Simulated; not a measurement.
# Pd10In6, r2SCAN: a self-consistent calculation at fixed positions

Program: an electronic-structure code (development build), plane waves with its own PAW datasets. The cell is a crystal's, with a point defect. It was generated, and needn't be a real material.

## Input

Lengths are in Å, energies in eV and positions fractional. Keys for the starting density, mixing and convergence are left out.

```yaml
crystal:
  lattice:
    - [11.124052, 0.061354, 0.010345]
    - [0.031178, 5.546518, 0.000692]
    - [0.003979, 0.000524, 4.229767]
  atoms:
    - { symbol: Pd, position: [0.220406, 0.091936, 0.979551] }
    - { symbol: In, position: [0.735427, 0.905936, 0.021594] }
    - { symbol: Pd, position: [0.731961, 0.386045, 0.073521] }
    - { symbol: Pd, position: [0.275549, 0.555445, 0.994239] }
    - { symbol: In, position: [0.174091, 0.355234, 0.51239] }
    - { symbol: In, position: [0.861243, 0.698947, 0.520139] }
    - { symbol: Pd, position: [0.67705, 0.112606, 0.484804] }
    - { symbol: In, position: [0.353141, 0.813614, 0.538756] }
    - { symbol: Pd, position: [0.99607, 0.544376, 0.922505] }
    - { symbol: Pd, position: [0.484598, 0.013505, 0.96168] }
    - { symbol: Pd, position: [0.385766, 0.254488, 0.581552] }
    - { symbol: Pd, position: [0.630281, 0.628567, 0.446133] }
    - { symbol: Pd, position: [0.880285, 0.094231, 0.508005] }
    - { symbol: Pd, position: [0.103605, 0.764991, 0.462884] }
    - { symbol: In, position: [0.011053, 0.015632, 0.0772] }
    - { symbol: In, position: [0.499716, 0.547684, 0.042529] }
kpoints:
  mp_grid: { grid: [2, 3, 4], shift: [0.5, 0.0, 0.0] }
magnetization:
  spin_polarized: false
scf:
  occupations: { method: fermi_dirac }
  lower_state_search: "off"
hamiltonian:
  pseudopotentials: { kind: paw }
  xc: r2scan
basis:
  ecutwfc: 500
```

## Result

- Free energy: -103526.2802 eV per cell, -6470.3925 eV per atom (its zero depends on the PAW datasets)
- Energy extrapolated to zero smearing: -103526.1824 eV per cell
- Valence electrons: 258
- k-points at the start of the run: 12
- Spin: not polarised

Electrons near each atom are the smooth valence density's integral over a sphere (radii in Å: Pd 1.40, In 1.40). The spheres may overlap, only waves up to 11 Å⁻¹ are summed, and the values aren't ionic charges.

| Atom | Electrons |
|---|---|
| Pd 1 | 17.59 |
| In 2 | 11.92 |
| Pd 3 | 17.60 |
| Pd 4 | 17.60 |
| In 5 | 11.93 |
| In 6 | 12.09 |
| Pd 7 | 17.85 |
| In 8 | 11.73 |
| Pd 9 | 17.45 |
| Pd 10 | 17.50 |
| Pd 11 | 17.68 |
| Pd 12 | 17.75 |
| Pd 13 | 17.98 |
| Pd 14 | 17.65 |
| In 15 | 11.98 |
| In 16 | 11.88 |

Long-wave Fourier components of the smooth valence density, as its integral over the cell times exp(-iG·r), in electrons:

| h k l | d, Å | Re | Im |
|---|---|---|---|
| 1 0 0 | 11.123 | -2.59 | 0.02 |
| 2 0 0 | 5.562 | -17.2 | -3.78 |
| 0 1 0 | 5.546 | 5.82 | 1.56 |
| 1 1 0 | 4.986 | 0.36 | 17.6 |
| 1 -1 0 | 4.942 | 1.33 | -3.82 |
| 0 0 1 | 4.230 | -1.72 | 0.35 |
| 1 0 1 | 3.956 | 12.5 | -15.7 |
| 1 0 -1 | 3.951 | -23.0 | -13.2 |
| 2 1 0 | 3.949 | 12.3 | 27.1 |
| 2 -1 0 | 3.906 | -6.64 | -7.90 |
| 3 0 0 | 3.708 | 15.7 | -7.57 |
| 2 0 1 | 3.370 | -12.8 | 6.07 |
| 2 0 -1 | 3.364 | 26.6 | -9.13 |
| 0 1 1 | 3.364 | -4.23 | -3.14 |

This state isn't known to be the ground state.
